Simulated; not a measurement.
# ONa2H2, r2SCAN: a self-consistent calculation at fixed positions

Program: an electronic-structure code (development build), plane waves with its own PAW datasets. The cell is a crystal's, with a point defect. It was generated, and needn't be a real material.

## Input

Lengths are in Å, energies in eV and positions fractional. Keys for the starting density, mixing and convergence are left out.

```yaml
crystal:
  lattice:
    - [3.418285, 0.022746, 0.027776]
    - [0.022707, 3.415742, -0.011754]
    - [1.415425, -0.010461, 5.680033]
  atoms:
    - { symbol: O, position: [0.946167, 0.244045, 0.224002] }
    - { symbol: Na, position: [0.485821, 0.250536, 0.828948] }
    - { symbol: Na, position: [0.504788, 0.751708, 0.170106] }
    - { symbol: H, position: [0.66669, 0.243162, 0.385191] }
    - { symbol: H, position: [0.329652, 0.751286, 0.609559] }
kpoints:
  mp_grid: { grid: [5, 5, 3], shift: [0.5, 0.0, 0.5] }
magnetization:
  spin_polarized: false
scf:
  occupations: { method: fermi_dirac }
  lower_state_search: "off"
hamiltonian:
  pseudopotentials: { kind: paw }
  xc: r2scan
basis:
  ecutwfc: 500
```

## Result

- Free energy: -3577.8914 eV per cell, -715.5783 eV per atom (its zero depends on the PAW datasets)
- Energy extrapolated to zero smearing: -3577.8914 eV per cell
- Valence electrons: 26
- k-points at the start of the run: 38
- Spin: not polarised

Electrons near each atom are the smooth valence density's integral over a sphere (radii in Å: O 0.95, Na 1.40, H 0.66). The spheres may overlap, only waves up to 11 Å⁻¹ are summed, and the values aren't ionic charges.

| Atom | Electrons |
|---|---|
| O 1 | 5.66 |
| Na 2 | 8.25 |
| Na 3 | 8.37 |
| H 4 | 0.69 |
| H 5 | 0.60 |

Long-wave Fourier components of the smooth valence density, as its integral over the cell times exp(-iG·r), in electrons:

| h k l | d, Å | Re | Im |
|---|---|---|---|
| 0 0 1 | 5.668 | 7.08 | -5.56 |
| 0 1 0 | 3.416 | 0.27 | -4.53 |
| 1 0 0 | 3.310 | -9.78 | 0.90 |
| 1 0 1 | 3.231 | -2.13 | -4.27 |
| 0 1 -1 | 2.935 | -6.27 | -0.70 |
| 0 1 1 | 2.916 | 6.33 | -1.21 |
| 0 0 2 | 2.834 | -11.1 | -1.83 |
| 1 0 -1 | 2.590 | -7.61 | 4.14 |
| 1 0 2 | 2.480 | 3.32 | -2.02 |
| 1 1 0 | 2.394 | 1.48 | -3.57 |
| 1 -1 0 | 2.360 | -1.29 | 3.62 |
| 1 1 1 | 2.359 | -14.2 | -1.95 |
| 1 -1 1 | 2.335 | 14.2 | 1.84 |
| 0 1 -2 | 2.189 | -9.50 | 3.34 |

This state isn't known to be the ground state.
